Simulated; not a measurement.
# Rh3As8Sn, PBE: a self-consistent calculation at fixed positions

Program: an electronic-structure code (development build), plane waves with its own PAW datasets. The cell is a crystal's, with a point defect. It was generated, and needn't be a real material.

## Input

Lengths are in Å, energies in eV and positions fractional. Keys for the starting density, mixing and convergence are left out.

```yaml
crystal:
  lattice:
    - [2.831805, 5.36054, 0.021781]
    - [-2.613959, 5.234767, -0.061469]
    - [0.116174, -0.031976, 8.255597]
  atoms:
    - { symbol: Rh, position: [0.96721, 0.061556, 0.027836] }
    - { symbol: Rh, position: [0.351058, 0.31645, 0.662335] }
    - { symbol: Rh, position: [0.637589, 0.692316, 0.32827] }
    - { symbol: As, position: [0.642176, 0.985871, 0.519737] }
    - { symbol: As, position: [0.365839, 0.715079, 0.50471] }
    - { symbol: As, position: [0.979251, 0.356359, 0.499867] }
    - { symbol: As, position: [0.182697, 0.661657, 0.123487] }
    - { symbol: As, position: [0.215063, 0.113737, 0.147924] }
    - { symbol: Sn, position: [0.634866, 0.153109, 0.191848] }
    - { symbol: As, position: [0.849771, 0.309038, 0.825634] }
    - { symbol: As, position: [0.30778, 0.844482, 0.872764] }
    - { symbol: As, position: [0.791522, 0.859813, 0.843937] }
kpoints:
  mp_grid: { grid: [4, 4, 2], shift: [0.5, 0.0, 0.5] }
magnetization:
  spin_polarized: false
scf:
  occupations: { method: fermi_dirac }
  lower_state_search: "off"
hamiltonian:
  pseudopotentials: { kind: paw }
  xc: pbe
basis:
  ecutwfc: 420
```

## Result

- Free energy: -64070.0864 eV per cell, -5339.1739 eV per atom (its zero depends on the PAW datasets)
- Energy extrapolated to zero smearing: -64069.9776 eV per cell
- Valence electrons: 185
- k-points at the start of the run: 16
- Spin: not polarised

Electrons near each atom are the smooth valence density's integral over a sphere (radii in Å: Rh 1.40, As 1.40, Sn 1.40). The spheres may overlap, only waves up to 11 Å⁻¹ are summed, and the values aren't ionic charges.

| Atom | Electrons |
|---|---|
| Rh 1 | 18.45 |
| Rh 2 | 16.49 |
| Rh 3 | 16.67 |
| As 4 | 14.70 |
| As 5 | 14.15 |
| As 6 | 13.98 |
| As 7 | 14.52 |
| As 8 | 14.87 |
| Sn 9 | 12.59 |
| As 10 | 14.42 |
| As 11 | 14.51 |
| As 12 | 13.90 |

Long-wave Fourier components of the smooth valence density, as its integral over the cell times exp(-iG·r), in electrons:

| h k l | d, Å | Re | Im |
|---|---|---|---|
| 0 0 1 | 8.253 | 4.82 | 0.11 |
| 1 1 0 | 5.294 | 6.54 | -11.2 |
| 1 0 0 | 4.927 | -0.72 | -0.68 |
| 0 1 0 | 4.755 | 23.8 | 0.30 |
| 1 1 -1 | 4.473 | 35.9 | 3.51 |
| 1 1 1 | 4.438 | 24.2 | 2.55 |
| 1 0 1 | 4.274 | 26.8 | -3.29 |
| 1 0 -1 | 4.189 | 31.4 | -11.2 |
| 0 1 -1 | 4.174 | 17.0 | 0.94 |
| 0 0 2 | 4.126 | 12.0 | -6.44 |
| 0 1 1 | 4.068 | 32.7 | -3.34 |
| 1 1 -2 | 3.268 | -19.9 | -9.34 |
| 1 1 2 | 3.241 | 43.1 | -8.56 |
| 1 0 2 | 3.200 | -20.8 | -8.42 |

This state isn't known to be the ground state.
